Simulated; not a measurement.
# Pb6Y2, r2SCAN: a self-consistent calculation at fixed positions

Program: an electronic-structure code (development build), plane waves with its own PAW datasets. The cell is a known structure type with other elements put in, at an estimated volume, with no exact symmetry. It was generated, and needn't be a real material.

## Input

Lengths are in Å, energies in eV and positions fractional. Keys for the starting density, mixing and convergence are left out.

```yaml
crystal:
  lattice:
    - [4.80900361, -0.02881946, -4.71892086]
    - [-0.02993473, 4.74194689, -0.00111527]
    - [4.89259403, -0.03104999, 4.80251028]
  atoms:
    - { symbol: Pb, position: [0.255111, 0.447106, 0.693362] }
    - { symbol: Pb, position: [0.765595, 0.50975, 0.194834] }
    - { symbol: Pb, position: [0.983252, 0.005534, 0.475562] }
    - { symbol: Pb, position: [0.541593, 0.93754, 0.040165] }
    - { symbol: Pb, position: [0.205169, 0.530156, 0.234826] }
    - { symbol: Pb, position: [0.728684, 0.563606, 0.723861] }
    - { symbol: "Y", position: [0.995006, 0.068893, 0.038947] }
    - { symbol: "Y", position: [0.503094, 0.020415, 0.48639] }
kpoints:
  mp_grid: { grid: [3, 4, 3], shift: [0.5, 0.0, 0.5] }
magnetization:
  spin_polarized: false
scf:
  occupations: { method: fermi_dirac }
  lower_state_search: "off"
hamiltonian:
  pseudopotentials: { kind: paw }
  xc: r2scan
basis:
  ecutwfc: 500
```

## Result

- Free energy: -79244.9314 eV per cell, -9905.6164 eV per atom (its zero depends on the PAW datasets)
- Energy extrapolated to zero smearing: -79244.8638 eV per cell
- Valence electrons: 106
- k-points at the start of the run: 19
- Spin: not polarised

Electrons near each atom are the smooth valence density's integral over a sphere (radii in Å: Pb 1.40, Y 1.40). The spheres may overlap, only waves up to 11 Å⁻¹ are summed, and the values aren't ionic charges.

| Atom | Electrons |
|---|---|
| Pb 1 | 12.12 |
| Pb 2 | 12.29 |
| Pb 3 | 12.17 |
| Pb 4 | 12.21 |
| Pb 5 | 12.19 |
| Pb 6 | 12.11 |
| Y 7 | 8.97 |
| Y 8 | 8.84 |

Long-wave Fourier components of the smooth valence density, as its integral over the cell times exp(-iG·r), in electrons:

| h k l | d, Å | Re | Im |
|---|---|---|---|
| 0 0 1 | 6.854 | -1.41 | -8.07 |
| 1 0 0 | 6.736 | 2.90 | 5.19 |
| 1 0 1 | 4.850 | -3.87 | 0.29 |
| 1 0 -1 | 4.760 | -4.47 | 12.2 |
| 0 1 0 | 4.742 | -5.71 | 2.69 |
| 0 1 -1 | 3.916 | -2.82 | 7.30 |
| 1 -1 0 | 3.893 | 4.70 | 9.05 |
| 0 1 1 | 3.883 | 0.46 | -1.85 |
| 1 1 0 | 3.862 | -7.95 | -2.21 |
| 0 0 2 | 3.427 | -2.83 | -18.8 |
| 1 -1 1 | 3.412 | -4.76 | 14.1 |
| 1 1 1 | 3.370 | -4.44 | -10.8 |
| 2 0 0 | 3.368 | -4.69 | -6.77 |
| 1 1 -1 | 3.360 | -4.98 | -5.65 |

This state isn't known to be the ground state.
